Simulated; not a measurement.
# Pb4Se4, a composed functional: a self-consistent calculation at fixed positions

Program: an electronic-structure code (development build), plane waves with its own PAW datasets. The cell is strained, with displaced atoms. It was generated, and needn't be a real material.

## Input

Lengths are in Å, energies in eV and positions fractional. Keys for the starting density, mixing and convergence are left out.

```yaml
crystal:
  lattice:
    - [-3.172256, 6.113757, 3.000261]
    - [3.11836, -3.133367, 6.099604]
    - [3.169376, 3.081227, -0.051578]
  atoms:
    - { symbol: Pb, position: [0.997005, 0.017699, 0.012228] }
    - { symbol: Pb, position: [0.997425, 0.488991, 0.536393] }
    - { symbol: Pb, position: [0.477455, 0.731501, 0.757578] }
    - { symbol: Pb, position: [0.469478, 0.235203, 0.294299] }
    - { symbol: Se, position: [0.229491, 0.35471, 0.880535] }
    - { symbol: Se, position: [0.261348, 0.908941, 0.352526] }
    - { symbol: Se, position: [0.773857, 0.143749, 0.621234] }
    - { symbol: Se, position: [0.748088, 0.612399, 0.093784] }
kpoints:
  mp_grid: { grid: [3, 3, 4], shift: [0.0, 0.5, 0.5] }
magnetization:
  spin_polarized: false
scf:
  occupations: { method: fermi_dirac, width: 0.0259 }
  lower_state_search: "off"
hamiltonian:
  pseudopotentials: { kind: paw }
  xc: { exchange: { rpbe: 0.12, rpw86: 0.88 }, correlation: pbesol }
basis:
  ecutwfc: 420
```

## Result

- Free energy: -70021.4278 eV per cell, -8752.6785 eV per atom (its zero depends on the PAW datasets)
- Energy extrapolated to zero smearing: -70021.4278 eV per cell
- Valence electrons: 120
- k-points at the start of the run: 18
- Spin: not polarised

Electrons near each atom are the smooth valence density's integral over a sphere (radii in Å: Pb 1.40, Se 1.40). The spheres may overlap, only waves up to 11 Å⁻¹ are summed, and the values aren't ionic charges.

| Atom | Electrons |
|---|---|
| Pb 1 | 11.91 |
| Pb 2 | 11.91 |
| Pb 3 | 11.83 |
| Pb 4 | 11.95 |
| Se 5 | 15.06 |
| Se 6 | 15.04 |
| Se 7 | 15.00 |
| Se 8 | 14.93 |

Long-wave Fourier components of the smooth valence density, as its integral over the cell times exp(-iG·r), in electrons:

| h k l | d, Å | Re | Im |
|---|---|---|---|
| 0 1 0 | 7.387 | 0.97 | -7.98 |
| 1 0 0 | 7.114 | 3.25 | -3.53 |
| 1 -1 0 | 5.714 | 1.90 | 0.39 |
| 1 1 0 | 4.686 | -2.33 | -10.6 |
| 0 0 1 | 4.264 | 1.12 | 1.99 |
| 1 0 1 | 4.176 | -1.03 | 4.71 |
| 0 1 1 | 3.774 | -2.03 | -2.49 |
| 1 -1 1 | 3.744 | -1.75 | -0.61 |
| 0 2 0 | 3.693 | 1.17 | -5.37 |
| 0 1 -1 | 3.616 | -13.5 | 12.3 |
| 1 -2 0 | 3.577 | -12.9 | -1.67 |
| 2 0 0 | 3.557 | -13.5 | 8.17 |
| 1 1 1 | 3.535 | -12.7 | -2.27 |
| 2 -1 0 | 3.483 | -1.59 | 3.16 |

This state isn't known to be the ground state.
